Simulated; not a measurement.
# LiSc, r2SCAN: a self-consistent calculation at fixed positions

Program: an electronic-structure code (development build), plane waves with its own PAW datasets. The cell is a known structure type with other elements put in, at an estimated volume. It was generated, and needn't be a real material.

## Input

Lengths are in Å, energies in eV and positions fractional. Keys for the starting density, mixing and convergence are left out.

```yaml
crystal:
  lattice:
    - [0.0, 2.510066, 2.510066]
    - [2.510066, 0.0, 2.510066]
    - [2.510066, 2.510066, 0.0]
  atoms:
    - { symbol: Li, position: [0.5, 0.5, 0.5] }
    - { symbol: Sc, position: [0.0, 0.0, 0.0] }
kpoints:
  mp_grid: { grid: [6, 6, 6], shift: [0.0, 0.0, 0.0] }
magnetization:
  spin_polarized: false
scf:
  occupations: { method: fermi_dirac }
  lower_state_search: "off"
hamiltonian:
  pseudopotentials: { kind: paw }
  xc: r2scan
basis:
  ecutwfc: 500
```

## Result

- Free energy: -2344.0355 eV per cell, -1172.0177 eV per atom (its zero depends on the PAW datasets)
- Energy extrapolated to zero smearing: -2344.0005 eV per cell
- Valence electrons: 14
- k-points at the start of the run: 16
- Spin: not polarised

Electrons near each atom are the smooth valence density's integral over a sphere (radii in Å: Li 1.40, Sc 1.40). The spheres may overlap, only waves up to 11 Å⁻¹ are summed, and the values aren't ionic charges.

| Atom | Electrons |
|---|---|
| Li 1 | 3.19 |
| Sc 2 | 9.55 |

Long-wave Fourier components of the smooth valence density, as its integral over the cell times exp(-iG·r), in electrons:

| h k l | d, Å | Re | Im |
|---|---|---|---|
| 0 0 1 | 2.898 | 4.30 | 0.00 |
| 0 1 0 | 2.898 | 4.30 | 0.00 |
| 1 0 0 | 2.898 | 4.30 | 0.00 |
| 1 1 1 | 2.898 | 4.30 | 0.00 |
| 0 1 1 | 2.510 | 6.81 | 0.00 |
| 1 0 1 | 2.510 | 6.81 | 0.00 |
| 1 1 0 | 2.510 | 6.81 | 0.00 |
| 0 1 -1 | 1.775 | 4.86 | 0.00 |
| 1 0 -1 | 1.775 | 4.86 | 0.00 |
| 1 1 2 | 1.775 | 4.86 | 0.00 |
| 1 2 1 | 1.775 | 4.86 | 0.00 |
| 1 -1 0 | 1.775 | 4.86 | 0.00 |
| 2 1 1 | 1.775 | 4.86 | 0.00 |
| 0 1 2 | 1.514 | 1.22 | 0.00 |

This state isn't known to be the ground state.
